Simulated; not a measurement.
# Bi2O2Cl, a composed functional: a self-consistent calculation at fixed positions

Program: an electronic-structure code (development build), plane waves with its own PAW datasets. The cell is a known structure type with other elements put in, then strained and with its atoms displaced. It was generated, and needn't be a real material.

## Input

Lengths are in Å, energies in eV and positions fractional. Keys for the starting density, mixing and convergence are left out.

```yaml
crystal:
  lattice:
    - [0.002522, 4.009844, -0.037007]
    - [3.95003, 0.002522, -0.003894]
    - [1.98275, 2.067703, -6.563177]
  atoms:
    - { symbol: Bi, position: [0.1489, 0.161679, 0.672976] }
    - { symbol: Bi, position: [0.83015, 0.879174, 0.296773] }
    - { symbol: O, position: [0.798456, 0.250113, 0.497692] }
    - { symbol: O, position: [0.264221, 0.750943, 0.490217] }
    - { symbol: Cl, position: [0.516656, 0.534081, 0.007689] }
kpoints:
  mp_grid: { grid: [5, 5, 3], shift: [0.5, 0.5, 0.0] }
magnetization:
  spin_polarized: false
scf:
  occupations: { method: gaussian, width: 0.0243 }
  lower_state_search: "off"
hamiltonian:
  pseudopotentials: { kind: paw }
  xc: { exchange: { rpw86: 0.44, slater: 0.56 }, correlation: pbe }
basis:
  ecutwfc: 420
```

## Result

- Free energy: -26583.8788 eV per cell, -5316.7758 eV per atom (its zero depends on the PAW datasets)
- Energy extrapolated to zero smearing: -26583.8777 eV per cell
- Valence electrons: 49
- k-points at the start of the run: 38
- Spin: not polarised

Electrons near each atom are the smooth valence density's integral over a sphere (radii in Å: Bi 1.40, O 0.95, Cl 1.28). The spheres may overlap, only waves up to 11 Å⁻¹ are summed, and the values aren't ionic charges.

| Atom | Electrons |
|---|---|
| Bi 1 | 12.72 |
| Bi 2 | 12.61 |
| O 3 | 5.61 |
| O 4 | 5.59 |
| Cl 5 | 6.09 |

Long-wave Fourier components of the smooth valence density, as its integral over the cell times exp(-iG·r), in electrons:

| h k l | d, Å | Re | Im |
|---|---|---|---|
| 0 0 1 | 6.542 | -14.7 | -1.63 |
| 1 0 1 | 3.853 | 5.19 | 2.67 |
| 1 0 0 | 3.813 | 6.89 | 0.93 |
| 0 1 1 | 3.784 | 5.00 | 0.92 |
| 0 1 0 | 3.779 | 7.58 | -0.59 |
| 0 0 2 | 3.271 | 1.31 | -1.95 |
| 1 0 2 | 2.979 | -16.7 | -3.22 |
| 0 1 2 | 2.931 | -18.7 | 0.07 |
| 0 1 -1 | 2.925 | -17.7 | 3.74 |
| 1 0 -1 | 2.925 | -19.0 | 0.84 |
| 1 1 1 | 2.816 | 9.19 | 0.68 |
| 1 -1 0 | 2.812 | 9.02 | 4.74 |
| 1 1 2 | 2.600 | 4.56 | -2.83 |
| 1 -1 1 | 2.595 | 7.15 | -2.07 |

This state isn't known to be the ground state.
